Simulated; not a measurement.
# NiNa2F6, r2SCAN: a self-consistent calculation at fixed positions

Program: an electronic-structure code (development build), plane waves with its own PAW datasets. The cell is a crystal's, with a point defect. It was generated, and needn't be a real material. It carries a charge of -2 e.

## Input

Lengths are in Å, energies in eV and positions fractional. Keys for the starting density, mixing and convergence are left out.

```yaml
crystal:
  lattice:
    - [2.95201, 0.023255, -0.037747]
    - [1.437418, -5.026718, -0.039844]
    - [0.092129, -0.030845, -7.642871]
  atoms:
    - { symbol: Ni, position: [0.025295, 0.959021, 0.007927], spin: 2.0 }
    - { symbol: Na, position: [0.269694, 0.511665, 0.71157] }
    - { symbol: Na, position: [0.754811, 0.532457, 0.246461] }
    - { symbol: F, position: [0.938834, 0.165389, 0.793773] }
    - { symbol: F, position: [0.065889, 0.845219, 0.247539] }
    - { symbol: F, position: [0.682273, 0.719411, 0.96414] }
    - { symbol: F, position: [0.434323, 0.243938, 0.418556] }
    - { symbol: F, position: [0.396382, 0.197998, 0.037144] }
    - { symbol: F, position: [0.529983, 0.79496, 0.536249] }
kpoints:
  mp_grid: { grid: [6, 4, 3], shift: [0.5, 0.5, 0.0] }
magnetization:
  spin_polarized: true
scf:
  occupations: { method: cold, width: 0.0323 }
hamiltonian:
  pseudopotentials: { kind: paw }
  xc: r2scan
total_charge: -2
basis:
  ecutwfc: 500
```

## Result

- Free energy: -13676.3895 eV per cell, -1519.5988 eV per atom (its zero depends on the PAW datasets)
- Energy extrapolated to zero smearing: -13676.3895 eV per cell
- Valence electrons: 80
- k-points at the start of the run: 36
- Spin: collinear
- Total spin moment of the cell: about 2.0 μB

Electrons near each atom are the smooth valence density's integral over a sphere (radii in Å: Ni 1.38, Na 1.40, F 0.96). The spheres may overlap, only waves up to 11 Å⁻¹ are summed, and the values aren't ionic charges. The spin moments are the program's own, from other spheres that don't overlap.

| Atom | Electrons | Spin moment, μB |
|---|---|---|
| Ni 1 | 18.46 | 1.62 |
| Na 2 | 8.35 | 0.00 |
| Na 3 | 8.54 | 0.00 |
| F 4 | 6.79 | 0.05 |
| F 5 | 6.79 | 0.07 |
| F 6 | 6.84 | 0.07 |
| F 7 | 6.73 | 0.00 |
| F 8 | 6.83 | 0.10 |
| F 9 | 6.73 | 0.00 |

Long-wave Fourier components of the smooth valence density, as the integral over the cell of the density times exp(-iG·r), in electrons:

| h k l | d, Å | Re | Im |
|---|---|---|---|
| 0 0 1 | 7.641 | 17.3 | -3.26 |
| 0 1 0 | 5.038 | 10.1 | 5.86 |
| 0 1 1 | 4.222 | 20.4 | 0.62 |
| 0 1 -1 | 4.190 | 11.6 | 3.66 |
| 0 0 2 | 3.820 | 9.43 | 0.36 |
| 0 1 2 | 3.057 | 28.0 | 4.92 |
| 0 1 -2 | 3.032 | 16.1 | 1.65 |
| 1 0 0 | 2.844 | 5.50 | -1.71 |
| 1 1 0 | 2.820 | 8.02 | 0.86 |
| 1 0 1 | 2.684 | 22.6 | 2.50 |
| 1 1 1 | 2.668 | 7.85 | 1.39 |
| 1 0 -1 | 2.647 | 11.8 | 2.56 |
| 1 1 -1 | 2.623 | 11.1 | -3.06 |
| 0 0 3 | 2.547 | 15.6 | -0.57 |

This state isn't known to be the ground state.
